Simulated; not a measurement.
# Au2TmIn, PBE: a self-consistent calculation at fixed positions

Program: an electronic-structure code (development build), plane waves with its own PAW datasets. The cell is a known structure type with other elements put in, then strained and with its atoms displaced. It was generated, and needn't be a real material.

## Input

Lengths are in Å, energies in eV and positions fractional. Keys for the starting density, mixing and convergence are left out.

```yaml
crystal:
  lattice:
    - [0.049865, 3.567623, 3.266083]
    - [3.40386, 0.127785, 3.188162]
    - [3.489548, 3.575391, 0.042097]
  atoms:
    - { symbol: Au, position: [0.168927, 0.227157, 0.356488] }
    - { symbol: Au, position: [0.80644, 0.752564, 0.699377] }
    - { symbol: Tm, position: [0.484744, 0.545641, 0.464458] }
    - { symbol: In, position: [0.944244, 0.01726, 0.043091] }
kpoints:
  mp_grid: { grid: [5, 5, 5], shift: [0.0, 0.0, 0.0] }
magnetization:
  spin_polarized: false
scf:
  occupations: { method: fermi_dirac }
  lower_state_search: "off"
hamiltonian:
  pseudopotentials: { kind: paw }
  xc: pbe
basis:
  ecutwfc: 420
```

## Result

- Free energy: -44809.0859 eV per cell, -11202.2715 eV per atom (its zero depends on the PAW datasets)
- Energy extrapolated to zero smearing: -44808.8888 eV per cell
- Valence electrons: 74
- k-points at the start of the run: 63
- Spin: not polarised

Electrons near each atom are the smooth valence density's integral over a sphere (radii in Å: Au 1.40, Tm 1.40, In 1.40). The spheres may overlap, only waves up to 11 Å⁻¹ are summed, and the values aren't ionic charges.

| Atom | Electrons |
|---|---|
| Au 1 | 18.08 |
| Au 2 | 18.10 |
| Tm 3 | 21.15 |
| In 4 | 11.65 |

Long-wave Fourier components of the smooth valence density, as the integral over the cell of the density times exp(-iG·r), in electrons:

| h k l | d, Å | Re | Im |
|---|---|---|---|
| 1 1 1 | 3.972 | -9.34 | -0.83 |
| 0 0 1 | 3.907 | -21.9 | -4.13 |
| 1 0 0 | 3.905 | 2.53 | 2.35 |
| 0 1 0 | 3.783 | -5.85 | 4.20 |
| 1 0 1 | 3.504 | -1.48 | 8.68 |
| 0 1 1 | 3.420 | 1.02 | -1.54 |
| 1 1 0 | 3.204 | 2.43 | -4.24 |
| 1 1 2 | 2.497 | 36.4 | -1.88 |
| 2 1 1 | 2.408 | 35.8 | 4.35 |
| 1 -1 0 | 2.400 | 35.2 | 7.94 |
| 1 0 -1 | 2.352 | 28.5 | 4.39 |
| 1 2 1 | 2.325 | 36.1 | -3.59 |
| 0 1 -1 | 2.323 | 31.6 | -2.04 |
| 2 1 2 | 2.133 | -7.10 | -3.92 |

This state isn't known to be the ground state. Spin polarisation was switched off, and a magnetic state may lie much lower.
